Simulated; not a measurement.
# P2Ti2Pt2ScRh3B, r2SCAN: a self-consistent calculation at fixed positions

Program: an electronic-structure code (development build), plane waves with its own PAW datasets. The cell is a stack of two films. It was generated, and needn't be a real material.

## Input

Lengths are in Å, energies in eV and positions fractional. Keys for the starting density, mixing and convergence are left out.

```yaml
crystal:
  lattice:
    - [4.205903, 0.018045, -0.034401]
    - [0.018045, 4.079842, 0.058895]
    - [-0.09029, 0.154578, 10.810103]
  atoms:
    - { symbol: P, position: [0.280745, 0.366378, 0.219084] }
    - { symbol: P, position: [0.721438, 0.795424, 0.493994] }
    - { symbol: Ti, position: [0.670628, 0.879813, 0.210151], spin: 1.0 }
    - { symbol: Ti, position: [0.21704, 0.408363, 0.472181], spin: 1.0 }
    - { symbol: Pt, position: [0.252015, 0.838821, 0.067559] }
    - { symbol: Pt, position: [0.700942, 0.341228, 0.358644] }
    - { symbol: Sc, position: [0.078719, 0.003545, 0.675361] }
    - { symbol: Rh, position: [0.573339, 0.009048, 0.866307], spin: 1.0 }
    - { symbol: Rh, position: [0.511936, 0.503614, 0.676052], spin: 1.0 }
    - { symbol: Rh, position: [0.981808, 0.496844, 0.852422], spin: 1.0 }
    - { symbol: B, position: [0.559393, 0.560561, 0.838419] }
kpoints:
  mp_grid: { grid: [4, 5, 2], shift: [0.0, 0.5, 0.5] }
magnetization:
  spin_polarized: true
scf:
  occupations: { method: gaussian, width: 0.2123 }
hamiltonian:
  pseudopotentials: { kind: paw }
  xc: r2scan
basis:
  ecutwfc: 500
```

## Result

- Free energy: -53146.2684 eV per cell, -4831.4789 eV per atom (its zero depends on the PAW datasets)
- Energy extrapolated to zero smearing: -53146.2105 eV per cell
- Valence electrons: 135
- k-points at the start of the run: 20
- Spin: collinear
- Total spin moment of the cell: about 0.9 μB

Electrons near each atom are the smooth valence density's integral over a sphere (radii in Å: P 1.39, Ti 1.40, Pt 1.40, Sc 1.40, Rh 1.40, B 1.15). The spheres may overlap, only waves up to 11 Å⁻¹ are summed, and the values aren't ionic charges. The spin moments are the program's own, from other spheres that don't overlap.

| Atom | Electrons | Spin moment, μB |
|---|---|---|
| P 1 | 4.75 | 0.00 |
| P 2 | 4.80 | -0.01 |
| Ti 3 | 11.04 | 0.01 |
| Ti 4 | 11.15 | 0.60 |
| Pt 5 | 17.01 | 0.00 |
| Pt 6 | 17.52 | -0.01 |
| Sc 7 | 9.62 | 0.10 |
| Rh 8 | 16.56 | -0.01 |
| Rh 9 | 16.79 | -0.02 |
| Rh 10 | 16.58 | -0.01 |
| B 11 | 4.22 | 0.00 |

Long-wave Fourier components of the smooth valence density, as its integral over the cell times exp(-iG·r), in electrons:

| h k l | d, Å | Re | Im |
|---|---|---|---|
| 0 0 1 | 10.806 | 2.92 | 13.4 |
| 0 0 2 | 5.403 | -12.9 | 12.7 |
| 1 0 0 | 4.205 | -14.8 | 3.75 |
| 0 1 0 | 4.079 | -9.49 | 1.86 |
| 1 0 -1 | 3.941 | -2.30 | -8.90 |
| 1 0 1 | 3.897 | 5.68 | -4.48 |
| 0 1 1 | 3.853 | 19.7 | 12.6 |
| 0 1 -1 | 3.780 | 21.4 | 26.9 |
| 0 0 3 | 3.602 | -5.61 | -5.99 |
| 1 0 -2 | 3.346 | 31.6 | -22.1 |
| 0 1 2 | 3.301 | 22.5 | -9.19 |
| 1 0 2 | 3.292 | -16.5 | -16.0 |
| 0 1 -2 | 3.211 | -18.9 | 15.2 |
| 1 1 0 | 2.941 | 1.91 | -1.01 |

This state isn't known to be the ground state.
